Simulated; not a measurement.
# EuS2Rb, r2SCAN with spin-orbit coupling: a self-consistent calculation at fixed positions

Program: an electronic-structure code (development build), plane waves with its own PAW datasets. The cell is strained, with displaced atoms. It was generated, and needn't be a real material.

## Input

Lengths are in Å, energies in eV and positions fractional. Keys for the starting density, mixing and convergence are left out.

```yaml
crystal:
  lattice:
    - [2.068153, -3.552454, -0.073433]
    - [-2.143196, 1.297626, 7.481821]
    - [-2.045462, -3.539353, -0.028763]
  atoms:
    - { symbol: Eu, position: [0.005493, 0.500393, 0.492029], spin: 7, spin_axis: [-0.48554, 0.48618, 0.72655] }
    - { symbol: S, position: [0.454287, 0.697455, 0.773038] }
    - { symbol: S, position: [0.548868, 0.301261, 0.228163] }
    - { symbol: Rb, position: [0.980464, 0.988984, 0.997964] }
kpoints:
  mp_grid: { grid: [5, 3, 5], shift: [0.0, 0.0, 0.0] }
magnetization:
  noncollinear: true
  spin_orbit: true
scf:
  occupations: { method: fermi_dirac, width: 0.114 }
hamiltonian:
  pseudopotentials: { kind: paw_fr }
  xc: r2scan
basis:
  ecutwfc: 500
```

## Result

- Free energy: -13854.3776 eV per cell, -3463.5944 eV per atom (its zero depends on the PAW datasets)
- Energy extrapolated to zero smearing: -13854.3253 eV per cell
- Valence electrons: 38
- k-points at the start of the run: 75
- Spin: spinor wavefunctions
- Total spin moment of the cell: about (-2.9, 2.9, 4.3) μB

Electrons near each atom are the smooth valence density's integral over a sphere (radii in Å: Eu 1.40, S 1.32, Rb 1.40). The spheres may overlap, only waves up to 11 Å⁻¹ are summed, and the values aren't ionic charges. The spin moments are the program's own, under a smooth weight round each atom that overlaps its neighbours', so an atom can show some of a neighbour's spin and they needn't add up to the total.

| Atom | Electrons | Spin moment (x, y, z), μB |
|---|---|---|
| Eu 1 | 14.72 | -2.92, 2.92, 4.37 |
| S 2 | 5.41 | 0.06, -0.06, -0.09 |
| S 3 | 5.39 | 0.07, -0.07, -0.10 |
| Rb 4 | 7.50 | 0.00, 0.00, -0.01 |

Long-wave Fourier components of the smooth valence density, as its integral over the cell times exp(-iG·r), in electrons:

| h k l | d, Å | Re | Im |
|---|---|---|---|
| 0 1 0 | 7.439 | -10.9 | 0.55 |
| 0 2 0 | 3.719 | 10.7 | 0.62 |
| 1 -1 0 | 3.541 | -5.68 | 0.63 |
| 0 0 1 | 3.502 | -4.85 | -0.48 |
| 1 0 1 | 3.485 | -4.79 | 0.48 |
| 1 -1 1 | 3.407 | 9.00 | 0.63 |
| 0 1 1 | 3.386 | 8.98 | 0.90 |
| 1 0 0 | 3.365 | 9.12 | 0.28 |
| 1 -2 0 | 3.052 | 19.3 | -0.45 |
| 0 1 -1 | 2.988 | 18.5 | -0.23 |
| 1 1 1 | 2.953 | 18.2 | 0.90 |
| 1 -2 1 | 2.816 | -2.98 | -0.24 |
| 0 2 1 | 2.784 | -2.97 | 0.16 |
| 1 1 0 | 2.742 | -2.59 | 1.01 |

This state isn't known to be the ground state.
